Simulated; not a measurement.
# Pb4Ni6S4, r2SCAN: a self-consistent calculation at fixed positions

Program: an electronic-structure code (development build), plane waves with its own PAW datasets. The cell is a crystal's, with a point defect. It was generated, and needn't be a real material.

## Input

Lengths are in Å, energies in eV and positions fractional. Keys for the starting density, mixing and convergence are left out.

```yaml
crystal:
  lattice:
    - [0.17779, -6.690894, -4.416982]
    - [-0.055801, 3.49622, -4.6302]
    - [5.506482, -0.134864, -0.027022]
  atoms:
    - { symbol: Pb, position: [0.997401, 0.014008, 0.976372] }
    - { symbol: Ni, position: [0.492652, 0.50427, 0.481018] }
    - { symbol: Pb, position: [0.008828, 0.500954, 0.476247] }
    - { symbol: Pb, position: [0.491186, 0.97623, 0.994531] }
    - { symbol: Pb, position: [0.991705, 0.021582, 0.511367] }
    - { symbol: Ni, position: [0.512351, 0.490325, 0.978695] }
    - { symbol: Ni, position: [0.273494, 0.767139, 0.771041] }
    - { symbol: Ni, position: [0.772281, 0.245045, 0.253815] }
    - { symbol: Ni, position: [0.235639, 0.280814, 0.741095] }
    - { symbol: Ni, position: [0.730252, 0.758539, 0.225113] }
    - { symbol: S, position: [0.20393, 0.480302, 0.072598] }
    - { symbol: S, position: [0.693542, 0.971758, 0.543508] }
    - { symbol: S, position: [0.294724, 0.018708, 0.45823] }
    - { symbol: S, position: [0.778399, 0.505766, 0.924403] }
kpoints:
  mp_grid: { grid: [3, 3, 3], shift: [0.0, 0.0, 0.0] }
magnetization:
  spin_polarized: false
scf:
  occupations: { method: tetrahedron }
  lower_state_search: "off"
hamiltonian:
  pseudopotentials: { kind: paw }
  xc: r2scan
basis:
  ecutwfc: 500
```

## Result

- Free energy: -86374.9754 eV per cell, -6169.6411 eV per atom (its zero depends on the PAW datasets)
- Valence electrons: 188
- k-points at the start of the run: 14
- Spin: not polarised

Electrons near each atom are the smooth valence density's integral over a sphere (radii in Å: Pb 1.40, Ni 1.38, S 1.32). The spheres may overlap, only waves up to 11 Å⁻¹ are summed, and the values aren't ionic charges.

| Atom | Electrons |
|---|---|
| Pb 1 | 12.22 |
| Ni 2 | 17.04 |
| Pb 3 | 12.12 |
| Pb 4 | 12.03 |
| Pb 5 | 12.52 |
| Ni 6 | 17.62 |
| Ni 7 | 17.70 |
| Ni 8 | 17.64 |
| Ni 9 | 17.93 |
| Ni 10 | 17.88 |
| S 11 | 5.42 |
| S 12 | 5.54 |
| S 13 | 5.47 |
| S 14 | 5.43 |

Long-wave Fourier components of the smooth valence density, as its integral over the cell times exp(-iG·r), in electrons:

| h k l | d, Å | Re | Im |
|---|---|---|---|
| 1 0 0 | 7.995 | -10.9 | -0.02 |
| 0 1 0 | 5.790 | -10.5 | -1.27 |
| 0 0 1 | 5.502 | 2.73 | 1.61 |
| 1 -1 0 | 4.835 | 28.1 | 14.2 |
| 1 0 1 | 4.629 | 39.3 | 1.32 |
| 1 1 0 | 4.556 | 24.9 | -8.74 |
| 1 0 -1 | 4.442 | -72.6 | 3.88 |
| 0 1 -1 | 4.024 | 5.94 | 4.63 |
| 2 0 0 | 3.998 | -3.65 | 1.30 |
| 0 1 1 | 3.954 | 4.96 | 6.47 |
| 1 -1 1 | 3.709 | 1.78 | -0.30 |
| 1 -1 -1 | 3.560 | -1.93 | -6.01 |
| 1 1 1 | 3.529 | 2.25 | -0.72 |
| 1 1 -1 | 3.490 | -0.09 | -5.94 |

This state isn't known to be the ground state.
